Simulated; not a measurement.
# O3PrCr, r2SCAN: a self-consistent calculation at fixed positions

Program: an electronic-structure code (development build), plane waves with its own PAW datasets. The cell matches entry 4124863 of the Crystallography Open Database, at 0.986 times its volume per atom.

## Input

Lengths are in Å, energies in eV and positions fractional. Keys for the starting density, mixing and convergence are left out.

```yaml
crystal:
  lattice:
    - [3.8717574, 0.0, 0.0]
    - [0.0, 3.8717574, 0.0]
    - [0.0, 0.0, 3.8717574]
  atoms:
    - { symbol: O, position: [0.5, 0.5, 0.0] }
    - { symbol: O, position: [0.0, 0.5, 0.5] }
    - { symbol: O, position: [0.5, 0.0, 0.5] }
    - { symbol: Pr, position: [0.0, 0.0, 0.0] }
    - { symbol: Cr, position: [0.5, 0.5, 0.5] }
kpoints:
  mp_grid: { grid: [5, 5, 5], shift: [0.0, 0.0, 0.0] }
magnetization:
  spin_polarized: false
scf:
  occupations: { method: methfessel_paxton, width: 0.0307 }
hamiltonian:
  pseudopotentials: { kind: paw }
  xc: r2scan
basis:
  ecutwfc: 500
```

## Result

- Free energy: -12041.1628 eV per cell, -2408.2326 eV per atom (its zero depends on the PAW datasets)
- Energy extrapolated to zero smearing: -12041.1628 eV per cell
- Valence electrons: 45
- k-points at the start of the run: 63 (the crystal's symmetry wasn't imposed)
- Spin: not polarised

Electrons near each atom are the smooth valence density's integral over a sphere (radii in Å: O 0.95, Pr 1.40, Cr 1.40). The spheres may overlap, only waves up to 11 Å⁻¹ are summed, and the values aren't ionic charges.

| Atom | Electrons |
|---|---|
| O 1 | 5.75 |
| O 2 | 5.75 |
| O 3 | 5.75 |
| Pr 4 | 10.26 |
| Cr 5 | 14.58 |

Long-wave Fourier components of the smooth valence density, as its integral over the cell times exp(-iG·r), in electrons:

| h k l | d, Å | Re | Im |
|---|---|---|---|
| 0 0 1 | 3.872 | -8.29 | 0.00 |
| 0 1 0 | 3.872 | -8.29 | 0.00 |
| 1 0 0 | 3.872 | -8.28 | 0.00 |
| 0 1 1 | 2.738 | 9.34 | 0.00 |
| 0 1 -1 | 2.738 | 9.34 | 0.00 |
| 1 0 1 | 2.738 | 9.36 | 0.00 |
| 1 0 -1 | 2.738 | 9.36 | 0.00 |
| 1 1 0 | 2.738 | 9.36 | 0.00 |
| 1 -1 0 | 2.738 | 9.36 | 0.00 |
| 1 1 1 | 2.235 | 6.43 | 0.00 |
| 1 1 -1 | 2.235 | 6.43 | 0.00 |
| 1 -1 1 | 2.235 | 6.43 | 0.00 |
| 1 -1 -1 | 2.235 | 6.43 | 0.00 |
| 0 0 2 | 1.936 | 17.2 | 0.00 |

This state isn't known to be the ground state.
